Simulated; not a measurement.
# Ti2P2, r2SCAN: a self-consistent calculation at fixed positions

Program: an electronic-structure code (development build), plane waves with its own PAW datasets. The cell is a known structure type with other elements put in, at an estimated volume. It was generated, and needn't be a real material.

## Input

Lengths are in Å, energies in eV and positions fractional. Keys for the starting density, mixing and convergence are left out.

```yaml
crystal:
  lattice:
    - [0.0, 3.28020633, 0.0]
    - [3.28020633, 0.0, 0.0]
    - [1.64010367, 1.64010367, -5.6133458]
  atoms:
    - { symbol: Ti, position: [0.0, 0.0, 0.0] }
    - { symbol: Ti, position: [0.75, 0.25, 0.5] }
    - { symbol: P, position: [0.5, 0.5, 0.0] }
    - { symbol: P, position: [0.25, 0.75, 0.5] }
kpoints:
  mp_grid: { grid: [6, 6, 3], shift: [0.5, 0.5, 0.0] }
magnetization:
  spin_polarized: false
scf:
  occupations: { method: gaussian, width: 0.2735 }
  lower_state_search: "off"
hamiltonian:
  pseudopotentials: { kind: paw }
  xc: r2scan
basis:
  ecutwfc: 500
```

## Result

- Free energy: -6529.6371 eV per cell, -1632.4093 eV per atom (its zero depends on the PAW datasets)
- Energy extrapolated to zero smearing: -6529.5773 eV per cell
- Valence electrons: 34
- k-points at the start of the run: 33
- Spin: not polarised

Electrons near each atom are the smooth valence density's integral over a sphere (radii in Å: Ti 1.40, P 1.39). The spheres may overlap, only waves up to 11 Å⁻¹ are summed, and the values aren't ionic charges.

| Atom | Electrons |
|---|---|
| Ti 1 | 11.33 |
| Ti 2 | 11.33 |
| P 3 | 4.97 |
| P 4 | 4.97 |

Long-wave Fourier components of the smooth valence density, as its integral over the cell times exp(-iG·r), in electrons:

| h k l | d, Å | Re | Im |
|---|---|---|---|
| 0 1 0 | 3.149 | 5.59 | -5.59 |
| 0 1 1 | 3.149 | 5.59 | 5.59 |
| 1 0 0 | 3.149 | 5.59 | 5.59 |
| 1 0 1 | 3.149 | 5.59 | -5.59 |
| 0 0 2 | 2.807 | 17.1 | 0.00 |
| 0 1 2 | 2.467 | 5.06 | -5.06 |
| 0 1 -1 | 2.467 | 5.06 | 5.06 |
| 1 0 2 | 2.467 | 5.06 | 5.06 |
| 1 0 -1 | 2.467 | 5.06 | -5.06 |
| 1 1 2 | 2.144 | 11.4 | 0.00 |
| 1 1 0 | 2.144 | 11.4 | 0.00 |
| 1 -1 1 | 2.144 | 11.4 | 0.00 |
| 1 -1 -1 | 2.144 | 11.4 | 0.00 |
| 0 1 3 | 1.853 | 4.20 | 4.20 |

This state isn't known to be the ground state.
